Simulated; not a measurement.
# Fe6P3, r2SCAN: a self-consistent calculation at fixed positions

Program: an electronic-structure code (development build), plane waves with its own PAW datasets. The cell is strained, with displaced atoms. It was generated, and needn't be a real material.

## Input

Lengths are in Å, energies in eV and positions fractional. Keys for the starting density, mixing and convergence are left out.

```yaml
crystal:
  lattice:
    - [2.883884, 4.904247, 0.019569]
    - [-2.880959, 4.902558, 0.012252]
    - [0.004312, 0.010828, 3.387344]
  atoms:
    - { symbol: Fe, position: [0.251967, 0.74554, 0.017609] }
    - { symbol: Fe, position: [0.729271, 0.008334, 0.009209] }
    - { symbol: Fe, position: [0.003652, 0.250146, 0.022047] }
    - { symbol: Fe, position: [0.597169, 0.400853, 0.491305] }
    - { symbol: Fe, position: [0.397998, 0.001245, 0.492434] }
    - { symbol: Fe, position: [0.003745, 0.59746, 0.499478] }
    - { symbol: P, position: [0.332218, 0.335979, 0.009517] }
    - { symbol: P, position: [0.667141, 0.674107, 0.978691] }
    - { symbol: P, position: [0.999035, 0.006319, 0.483205] }
kpoints:
  mp_grid: { grid: [4, 4, 5], shift: [0.0, 0.0, 0.0] }
magnetization:
  spin_polarized: false
scf:
  occupations: { method: fermi_dirac, width: 0.0141 }
  lower_state_search: "off"
hamiltonian:
  pseudopotentials: { kind: paw }
  xc: r2scan
basis:
  ecutwfc: 500
```

## Result

- Free energy: -29192.9613 eV per cell, -3243.6624 eV per atom (its zero depends on the PAW datasets)
- Energy extrapolated to zero smearing: -29192.9590 eV per cell
- Valence electrons: 111
- k-points at the start of the run: 42
- Spin: not polarised

Electrons near each atom are the smooth valence density's integral over a sphere (radii in Å: Fe 1.40, P 1.39). The spheres may overlap, only waves up to 11 Å⁻¹ are summed, and the values aren't ionic charges.

| Atom | Electrons |
|---|---|
| Fe 1 | 16.78 |
| Fe 2 | 16.85 |
| Fe 3 | 16.84 |
| Fe 4 | 16.16 |
| Fe 5 | 16.23 |
| Fe 6 | 16.16 |
| P 7 | 5.66 |
| P 8 | 5.51 |
| P 9 | 5.92 |

Long-wave Fourier components of the smooth valence density, as its integral over the cell times exp(-iG·r), in electrons:

| h k l | d, Å | Re | Im |
|---|---|---|---|
| 1 0 0 | 4.971 | 3.36 | -1.11 |
| 0 1 0 | 4.968 | 4.88 | -1.00 |
| 1 1 0 | 4.903 | 3.92 | 0.38 |
| 0 0 1 | 3.387 | 2.14 | -5.19 |
| 1 -1 0 | 2.882 | -22.8 | -0.67 |
| 2 1 0 | 2.844 | -21.5 | -1.03 |
| 1 2 0 | 2.843 | -21.8 | -1.46 |
| 1 0 1 | 2.806 | 12.3 | -0.58 |
| 0 1 1 | 2.800 | 13.7 | -1.11 |
| 0 1 -1 | 2.797 | 15.6 | 0.55 |
| 1 1 1 | 2.795 | 12.5 | -1.36 |
| 1 0 -1 | 2.792 | 14.0 | 1.00 |
| 1 1 -1 | 2.779 | 14.3 | 1.71 |
| 2 0 0 | 2.486 | 6.62 | -3.15 |

This state isn't known to be the ground state.
